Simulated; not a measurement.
# NSiCd, a composed functional: a self-consistent calculation at fixed positions

Program: an electronic-structure code (development build), plane waves with its own PAW datasets. The cell is a known structure type with other elements put in, then strained and with its atoms displaced. It was generated, and needn't be a real material.

## Input

Lengths are in Å, energies in eV and positions fractional. Keys for the starting density, mixing and convergence are left out.

```yaml
crystal:
  lattice:
    - [0.054968, 2.523236, 2.560798]
    - [2.579728, 0.038311, 2.577455]
    - [2.613521, 2.573686, 0.004518]
  atoms:
    - { symbol: "N", position: [0.251593, 0.264345, 0.243586] }
    - { symbol: Si, position: [0.997396, 0.999401, 0.01646] }
    - { symbol: Cd, position: [0.747347, 0.733494, 0.773632] }
kpoints:
  mp_grid: { grid: [6, 6, 6], shift: [0.5, 0.0, 0.0] }
magnetization:
  spin_polarized: false
scf:
  occupations: { method: fermi_dirac }
  lower_state_search: "off"
hamiltonian:
  pseudopotentials: { kind: paw }
  xc: { exchange: rpw86, correlation: pbe }
basis:
  ecutwfc: 420
```

## Result

- Free energy: -9329.7327 eV per cell, -3109.9109 eV per atom (its zero depends on the PAW datasets)
- Energy extrapolated to zero smearing: -9329.7025 eV per cell
- Valence electrons: 29
- k-points at the start of the run: 108
- Spin: not polarised

Electrons near each atom are the smooth valence density's integral over a sphere (radii in Å: N 1.02, Si 1.40, Cd 1.40). The spheres may overlap, only waves up to 11 Å⁻¹ are summed, and the values aren't ionic charges.

| Atom | Electrons |
|---|---|
| N 1 | 4.76 |
| Si 2 | 4.65 |
| Cd 3 | 19.75 |

Long-wave Fourier components of the smooth valence density, as its integral over the cell times exp(-iG·r), in electrons:

| h k l | d, Å | Re | Im |
|---|---|---|---|
| 1 1 1 | 2.988 | 0.94 | -10.1 |
| 0 0 1 | 2.981 | 3.20 | 9.77 |
| 0 1 0 | 2.928 | -0.59 | 9.83 |
| 1 0 0 | 2.903 | 0.79 | 9.83 |
| 0 1 1 | 2.568 | -14.2 | 0.61 |
| 1 1 0 | 2.567 | -14.1 | -1.14 |
| 1 0 1 | 2.528 | -14.0 | 1.39 |
| 1 1 2 | 1.834 | 9.71 | -1.46 |
| 1 2 1 | 1.823 | 9.70 | 0.35 |
| 1 0 -1 | 1.808 | 9.49 | 1.21 |
| 0 1 -1 | 1.806 | 9.30 | 1.76 |
| 2 1 1 | 1.797 | 9.50 | -0.21 |
| 1 -1 0 | 1.771 | 9.22 | -0.55 |
| 1 2 2 | 1.564 | 0.12 | 5.12 |

This state isn't known to be the ground state.
